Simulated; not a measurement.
# OsO2, ωPBEh: a self-consistent calculation at fixed positions

Program: an electronic-structure code (development build), plane waves with its own PAW datasets. The cell is a known structure type with other elements put in, at an estimated volume. It was generated, and needn't be a real material.

## Input

Lengths are in Å, energies in eV and positions fractional. Keys for the starting density, mixing and convergence are left out.

```yaml
crystal:
  lattice:
    - [0.0, 2.403595, 2.403595]
    - [2.403595, 0.0, 2.403595]
    - [2.403595, 2.403595, 0.0]
  atoms:
    - { symbol: Os, position: [0.0, 0.0, 0.0], spin: 2.0 }
    - { symbol: O, position: [0.25, 0.25, 0.25] }
    - { symbol: O, position: [0.75, 0.75, 0.75] }
kpoints:
  mp_grid: { grid: [4, 4, 4], shift: [0, 0, 0] }
magnetization:
  spin_polarized: true
scf:
  occupations: { method: fermi_dirac, width: 0.0441 }
hamiltonian:
  pseudopotentials: { kind: paw }
  xc: wpbeh
basis:
  ecutwfc: 420
```

## Result

The hybrid ran on the mesh above. Its free energy and density were then corrected to a 6×6×6 mesh, by adding the change that a PBE run showed between the two meshes.

- Free energy: -12507.6468 eV per cell, -4169.2156 eV per atom (its zero depends on the PAW datasets)
- Valence electrons: 28
- k-points at the start of the run: 8
- Spin: collinear, with every site's spin moment under 0.01 μB

Electrons near each atom are the smooth valence density's integral over a sphere (radii in Å: Os 1.40, O 0.95). The spheres may overlap, only waves up to 11 Å⁻¹ are summed, and the values aren't ionic charges.

| Atom | Electrons |
|---|---|
| Os 1 | 15.21 |
| O 2 | 5.84 |
| O 3 | 5.84 |

Long-wave Fourier components of the smooth valence density, as its integral over the cell times exp(-iG·r), in electrons:

| h k l | d, Å | Re | Im |
|---|---|---|---|
| 0 0 1 | 2.775 | 8.23 | 0.00 |
| 0 1 0 | 2.775 | 8.23 | 0.00 |
| 1 0 0 | 2.775 | 8.23 | 0.00 |
| 1 1 1 | 2.775 | 8.23 | 0.00 |
| 0 1 1 | 2.404 | -0.55 | 0.00 |
| 1 0 1 | 2.404 | -0.55 | 0.00 |
| 1 1 0 | 2.404 | -0.55 | 0.00 |
| 0 1 -1 | 1.700 | 8.27 | 0.00 |
| 1 0 -1 | 1.700 | 8.27 | 0.00 |
| 1 1 2 | 1.700 | 8.27 | 0.00 |
| 1 -1 0 | 1.700 | 8.27 | 0.00 |
| 1 2 1 | 1.700 | 8.27 | 0.00 |
| 2 1 1 | 1.700 | 8.27 | 0.00 |
| 0 1 2 | 1.449 | 2.34 | 0.00 |

This state isn't known to be the ground state.
